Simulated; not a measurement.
# BSi2Ni6, PBE: a self-consistent calculation at fixed positions

Program: an electronic-structure code (development build), plane waves with its own PAW datasets. The cell matches entry 1511270 of the Crystallography Open Database, at 1.024 times its volume per atom.

## Input

Lengths are in Å, energies in eV and positions fractional. Keys for the starting density, mixing and convergence are left out.

```yaml
crystal:
  lattice:
    - [6.154491, 0.0, 0.0]
    - [-3.077245, 5.32995, 0.0]
    - [0.0, 0.0, 2.918468]
  atoms:
    - { symbol: B, position: [0.0, 0.0, 0.5] }
    - { symbol: Si, position: [0.3333, 0.6667, 0.0] }
    - { symbol: Si, position: [0.6667, 0.3333, 0.0] }
    - { symbol: Ni, position: [0.608, 0.0, 0.5] }
    - { symbol: Ni, position: [0.392, 0.392, 0.5] }
    - { symbol: Ni, position: [0.0, 0.608, 0.5] }
    - { symbol: Ni, position: [0.247, 0.0, 0.0] }
    - { symbol: Ni, position: [0.753, 0.753, 0.0] }
    - { symbol: Ni, position: [0.0, 0.247, 0.0] }
kpoints:
  mp_grid: { grid: [4, 4, 6], shift: [0.0, 0.0, 0.0] }
magnetization:
  spin_polarized: false
scf:
  occupations: { method: fermi_dirac }
  lower_state_search: "off"
hamiltonian:
  pseudopotentials: { kind: paw }
  xc: pbe
basis:
  ecutwfc: 420
```

## Result

- Free energy: -36470.1409 eV per cell, -4052.2379 eV per atom (its zero depends on the PAW datasets)
- Energy extrapolated to zero smearing: -36470.0654 eV per cell
- Valence electrons: 119
- k-points at the start of the run: 28
- Spin: not polarised

Electrons near each atom are the smooth valence density's integral over a sphere (radii in Å: B 1.15, Si 1.40, Ni 1.38). The spheres may overlap, only waves up to 11 Å⁻¹ are summed, and the values aren't ionic charges.

| Atom | Electrons |
|---|---|
| B 1 | 2.96 |
| Si 2 | 3.92 |
| Si 3 | 3.92 |
| Ni 4 | 18.03 |
| Ni 5 | 18.03 |
| Ni 6 | 18.03 |
| Ni 7 | 18.15 |
| Ni 8 | 18.15 |
| Ni 9 | 18.15 |

Long-wave Fourier components of the smooth valence density, as its integral over the cell times exp(-iG·r), in electrons:

| h k l | d, Å | Re | Im |
|---|---|---|---|
| 1 0 0 | 5.330 | 7.50 | 0.00 |
| 0 1 0 | 5.330 | 7.50 | 0.00 |
| 1 -1 0 | 5.330 | 7.50 | 0.00 |
| 1 1 0 | 3.077 | -28.1 | 3.72 |
| 1 -2 0 | 3.077 | -28.1 | 3.72 |
| 2 -1 0 | 3.077 | -28.1 | -3.72 |
| 0 0 1 | 2.918 | 0.66 | 0.00 |
| 2 0 0 | 2.665 | 5.85 | 0.00 |
| 0 2 0 | 2.665 | 5.85 | 0.00 |
| 2 -2 0 | 2.665 | 5.85 | 0.00 |
| 1 0 1 | 2.560 | 18.3 | 0.00 |
| 1 0 -1 | 2.560 | 18.3 | 0.00 |
| 0 1 1 | 2.560 | 18.3 | 0.00 |
| 0 1 -1 | 2.560 | 18.3 | 0.00 |

This state isn't known to be the ground state.
